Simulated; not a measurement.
# Rh4CdYb, PBE: a self-consistent calculation at fixed positions

Program: an electronic-structure code (development build), plane waves with its own PAW datasets. The cell is a known structure type with other elements put in, then strained and with its atoms displaced. It was generated, and needn't be a real material.

## Input

Lengths are in Å, energies in eV and positions fractional. Keys for the starting density, mixing and convergence are left out.

```yaml
crystal:
  lattice:
    - [0.068114, 3.490586, 3.527164]
    - [3.616548, -0.01369, 3.608967]
    - [3.581602, 3.537444, 0.021256]
  atoms:
    - { symbol: Rh, position: [0.367283, 0.421486, 0.351351] }
    - { symbol: Rh, position: [0.901217, 0.352395, 0.324011] }
    - { symbol: Rh, position: [0.43126, 0.368505, 0.85799] }
    - { symbol: Rh, position: [0.397746, 0.866796, 0.39345] }
    - { symbol: Cd, position: [0.957517, 0.016642, 0.000806] }
    - { symbol: Yb, position: [0.739312, 0.763773, 0.781158] }
kpoints:
  mp_grid: { grid: [5, 4, 5], shift: [0.0, 0.5, 0.0] }
magnetization:
  spin_polarized: false
scf:
  occupations: { method: fermi_dirac }
  lower_state_search: "off"
hamiltonian:
  pseudopotentials: { kind: paw }
  xc: pbe
basis:
  ecutwfc: 420
```

## Result

- Free energy: -47661.0489 eV per cell, -7943.5081 eV per atom (its zero depends on the PAW datasets)
- Energy extrapolated to zero smearing: -47660.9114 eV per cell
- Valence electrons: 112
- k-points at the start of the run: 50
- Spin: not polarised

Electrons near each atom are the smooth valence density's integral over a sphere (radii in Å: Rh 1.40, Cd 1.40, Yb 1.40). The spheres may overlap, only waves up to 11 Å⁻¹ are summed, and the values aren't ionic charges.

| Atom | Electrons |
|---|---|
| Rh 1 | 16.70 |
| Rh 2 | 16.77 |
| Rh 3 | 16.80 |
| Rh 4 | 16.72 |
| Cd 5 | 19.06 |
| Yb 6 | 22.38 |

Long-wave Fourier components of the smooth valence density, as its integral over the cell times exp(-iG·r), in electrons:

| h k l | d, Å | Re | Im |
|---|---|---|---|
| 0 1 0 | 4.146 | -2.08 | 0.81 |
| 1 1 1 | 4.124 | -6.00 | 1.77 |
| 0 0 1 | 4.093 | 3.91 | -1.49 |
| 1 0 0 | 4.021 | -6.45 | 7.87 |
| 0 1 1 | 3.564 | -5.16 | 2.15 |
| 1 1 0 | 3.556 | 1.97 | 1.86 |
| 1 0 1 | 3.520 | -3.82 | 6.03 |
| 1 2 1 | 2.555 | 25.6 | 3.56 |
| 0 1 -1 | 2.524 | 25.2 | -5.97 |
| 1 1 2 | 2.517 | 22.7 | -1.26 |
| 1 -1 0 | 2.492 | 24.4 | 10.4 |
| 1 0 -1 | 2.481 | 26.9 | 13.9 |
| 2 1 1 | 2.480 | 22.9 | -5.86 |
| 1 2 0 | 2.168 | 13.5 | -26.8 |

This state isn't known to be the ground state.
